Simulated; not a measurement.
# H2SRu2, PBE: a self-consistent calculation at fixed positions

Program: an electronic-structure code (development build), plane waves with its own PAW datasets. The cell is a known structure type with other elements put in, at an estimated volume. It was generated, and needn't be a real material.

## Input

Lengths are in Å, energies in eV and positions fractional. Keys for the starting density, mixing and convergence are left out.

```yaml
crystal:
  lattice:
    - [1.72727202, 2.99172172, 0.0]
    - [-1.72727202, 2.99172172, 0.0]
    - [0.0, 0.0, 6.14439406]
  atoms:
    - { symbol: H, position: [0.6667, 0.6666, 0.2793] }
    - { symbol: H, position: [0.3333, 0.3334, 0.7207] }
    - { symbol: S, position: [0.0, 0.0, 0.0] }
    - { symbol: Ru, position: [0.6667, 0.6666, 0.6287], spin: 2.0 }
    - { symbol: Ru, position: [0.3333, 0.3334, 0.3713], spin: -2.0 }
kpoints:
  mp_grid: { grid: [6, 6, 3], shift: [0.0, 0.0, 0.0] }
magnetization:
  spin_polarized: true
scf:
  occupations: { method: fermi_dirac }
hamiltonian:
  pseudopotentials: { kind: paw }
  xc: pbe
basis:
  ecutwfc: 420
```

## Result

- Free energy: -12687.2969 eV per cell, -2537.4594 eV per atom (its zero depends on the PAW datasets)
- Energy extrapolated to zero smearing: -12687.2156 eV per cell
- Valence electrons: 40
- k-points at the start of the run: 34
- Spin: collinear
- Total spin moment of the cell: about -2.2 μB

Electrons near each atom are the smooth valence density's integral over a sphere (radii in Å: H 0.66, S 1.32, Ru 1.40). The spheres may overlap, only waves up to 11 Å⁻¹ are summed, and the values aren't ionic charges. The spin moments are the program's own, from other spheres that don't overlap.

| Atom | Electrons | Spin moment, μB |
|---|---|---|
| H 1 | 0.57 | 0.00 |
| H 2 | 0.57 | 0.00 |
| S 3 | 4.97 | -0.07 |
| Ru 4 | 14.98 | -0.80 |
| Ru 5 | 14.98 | -0.80 |

Long-wave Fourier components of the smooth valence density, as its integral over the cell times exp(-iG·r), in electrons:

| h k l | d, Å | Re | Im |
|---|---|---|---|
| 0 0 1 | 6.144 | -14.7 | 0.00 |
| 0 0 2 | 3.072 | 0.91 | 0.00 |
| 0 1 0 | 2.992 | -7.69 | 0.00 |
| 1 0 0 | 2.992 | -7.68 | 0.00 |
| 1 1 0 | 2.992 | -7.68 | 0.00 |
| 0 1 1 | 2.690 | -1.66 | 0.00 |
| 0 1 -1 | 2.690 | 17.9 | 0.00 |
| 1 0 1 | 2.690 | -1.67 | 0.00 |
| 1 0 -1 | 2.690 | 17.9 | 0.00 |
| 1 1 1 | 2.690 | 17.9 | 0.00 |
| 1 1 -1 | 2.690 | -1.67 | 0.00 |
| 0 1 2 | 2.143 | 12.6 | 0.00 |
| 0 1 -2 | 2.143 | -9.18 | 0.00 |
| 1 0 2 | 2.143 | 12.6 | 0.00 |

This state isn't known to be the ground state.
